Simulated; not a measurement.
# La2Ni4, PBE0: a self-consistent calculation at fixed positions

Program: an electronic-structure code (development build), plane waves with its own PAW datasets. The cell is a known structure type with other elements put in, at an estimated volume. It was generated, and needn't be a real material.

## Input

Lengths are in Å, energies in eV and positions fractional. Keys for the starting density, mixing and convergence are left out.

```yaml
crystal:
  lattice:
    - [0.0, 3.663094, 3.663094]
    - [3.663094, 0.0, 3.663094]
    - [3.663094, 3.663094, 0.0]
  atoms:
    - { symbol: La, position: [0.0, 0.0, 0.0] }
    - { symbol: La, position: [0.25, 0.25, 0.25] }
    - { symbol: Ni, position: [0.625, 0.625, 0.625], spin: -2.0 }
    - { symbol: Ni, position: [0.125, 0.625, 0.625], spin: 2.0 }
    - { symbol: Ni, position: [0.625, 0.625, 0.125], spin: 2.0 }
    - { symbol: Ni, position: [0.625, 0.125, 0.625], spin: 2.0 }
kpoints:
  mp_grid: { grid: [4, 4, 4], shift: [0, 0, 0] }
magnetization:
  spin_polarized: true
scf:
  occupations: { method: fermi_dirac }
hamiltonian:
  pseudopotentials: { kind: paw }
  xc: pbe0
basis:
  ecutwfc: 420
```

## Result

- Free energy: -35859.2227 eV per cell, -5976.5371 eV per atom (its zero depends on the PAW datasets)
- Energy extrapolated to zero smearing: -35859.2141 eV per cell
- Valence electrons: 94
- k-points at the start of the run: 13
- Spin: collinear
- Total spin moment of the cell: about 0.1 μB

Electrons near each atom are the smooth valence density's integral over a sphere (radii in Å: La 1.40, Ni 1.38). The spheres may overlap, only waves up to 11 Å⁻¹ are summed, and the values aren't ionic charges. The spin moments are the program's own, from other spheres that don't overlap.

| Atom | Electrons | Spin moment, μB |
|---|---|---|
| La 1 | 8.41 | -0.05 |
| La 2 | 8.41 | -0.05 |
| Ni 3 | 17.76 | -0.18 |
| Ni 4 | 17.76 | 0.22 |
| Ni 5 | 17.76 | 0.22 |
| Ni 6 | 17.76 | 0.22 |

Long-wave Fourier components of the smooth valence density, as its integral over the cell times exp(-iG·r), in electrons:

| h k l | d, Å | Re | Im |
|---|---|---|---|
| 0 0 1 | 4.230 | -15.7 | 15.7 |
| 0 1 0 | 4.230 | -15.7 | 15.7 |
| 1 0 0 | 4.230 | -15.7 | 15.7 |
| 1 1 1 | 4.230 | -15.7 | -15.7 |
| 0 1 -1 | 2.590 | 5.88 | 0.00 |
| 1 0 -1 | 2.590 | 5.88 | 0.00 |
| 1 1 2 | 2.590 | 5.86 | 0.00 |
| 1 2 1 | 2.590 | 5.86 | 0.00 |
| 1 -1 0 | 2.590 | 5.88 | 0.00 |
| 2 1 1 | 2.590 | 5.86 | 0.00 |
| 0 1 2 | 2.209 | 18.0 | 18.0 |
| 0 2 1 | 2.209 | 18.0 | 18.0 |
| 1 0 2 | 2.209 | 18.0 | 18.0 |
| 1 1 -1 | 2.209 | 18.0 | -18.0 |

This state isn't known to be the ground state.
